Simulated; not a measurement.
# Sr2O6NH3W, RPBE: a self-consistent calculation at fixed positions

Program: an electronic-structure code (development build), plane waves with its own PAW datasets. The cell is a crystal's, with a point defect. It was generated, and needn't be a real material.

## Input

Lengths are in Å, energies in eV and positions fractional. Keys for the starting density, mixing and convergence are left out.

```yaml
crystal:
  lattice:
    - [3.446682, 6.177153, -0.005895]
    - [-3.289241, 6.086255, 0.095233]
    - [-0.054494, 0.027794, 3.923213]
  atoms:
    - { symbol: Sr, position: [0.67016, 0.667582, 0.00532] }
    - { symbol: Sr, position: [0.333643, 0.329896, 0.99944] }
    - { symbol: O, position: [0.997573, 0.193043, 0.998506] }
    - { symbol: O, position: [0.188511, 0.811298, 0.993557] }
    - { symbol: O, position: [0.808939, 0.008892, 0.003133] }
    - { symbol: "N", position: [0.004865, 0.000194, 0.000323] }
    - { symbol: O, position: [0.455893, 0.995621, 0.506457] }
    - { symbol: O, position: [0.002808, 0.540426, 0.496087] }
    - { symbol: O, position: [0.542183, 0.458169, 0.504978] }
    - { symbol: H, position: [0.309366, 0.997681, 0.493553] }
    - { symbol: H, position: [0.001537, 0.702061, 0.497299] }
    - { symbol: H, position: [0.691479, 0.305054, 0.506269] }
    - { symbol: W, position: [0.085945, 0.991756, 0.482751] }
kpoints:
  mp_grid: { grid: [3, 3, 5], shift: [0.0, 0.0, 0.5] }
magnetization:
  spin_polarized: false
scf:
  occupations: { method: fermi_dirac }
  lower_state_search: "off"
hamiltonian:
  pseudopotentials: { kind: paw }
  xc: rpbe
basis:
  ecutwfc: 420
```

## Result

- Free energy: -21341.4000 eV per cell, -1641.6462 eV per atom (its zero depends on the PAW datasets)
- Energy extrapolated to zero smearing: -21341.2981 eV per cell
- Valence electrons: 78
- k-points at the start of the run: 23
- Spin: not polarised

Electrons near each atom are the smooth valence density's integral over a sphere (radii in Å: Sr 1.40, O 0.95, N 1.02, H 0.66, W 1.40). The spheres may overlap, only waves up to 11 Å⁻¹ are summed, and the values aren't ionic charges.

| Atom | Electrons |
|---|---|
| Sr 1 | 7.94 |
| Sr 2 | 7.94 |
| O 3 | 5.96 |
| O 4 | 6.08 |
| O 5 | 5.82 |
| N 6 | 6.72 |
| O 7 | 5.73 |
| O 8 | 5.67 |
| O 9 | 5.74 |
| H 10 | 1.10 |
| H 11 | 0.79 |
| H 12 | 0.96 |
| W 13 | 12.87 |

Long-wave Fourier components of the smooth valence density, as its integral over the cell times exp(-iG·r), in electrons:

| h k l | d, Å | Re | Im |
|---|---|---|---|
| 1 1 0 | 6.130 | 11.5 | -5.76 |
| 1 0 0 | 5.968 | 11.2 | -5.95 |
| 0 1 0 | 5.836 | 12.8 | 0.29 |
| 0 0 1 | 3.922 | 3.48 | -0.86 |
| 2 1 0 | 3.535 | 12.6 | -5.98 |
| 1 2 0 | 3.453 | 16.2 | -5.02 |
| 1 -1 0 | 3.366 | 14.3 | -5.61 |
| 1 1 1 | 3.326 | 2.75 | 3.42 |
| 1 0 -1 | 3.306 | 3.64 | 5.63 |
| 0 1 1 | 3.305 | 2.56 | -1.64 |
| 1 1 -1 | 3.281 | 3.57 | 4.31 |
| 1 0 1 | 3.250 | 3.54 | 3.34 |
| 0 1 -1 | 3.207 | 2.33 | -0.19 |
| 2 2 0 | 3.065 | 13.0 | -5.63 |

This state isn't known to be the ground state.
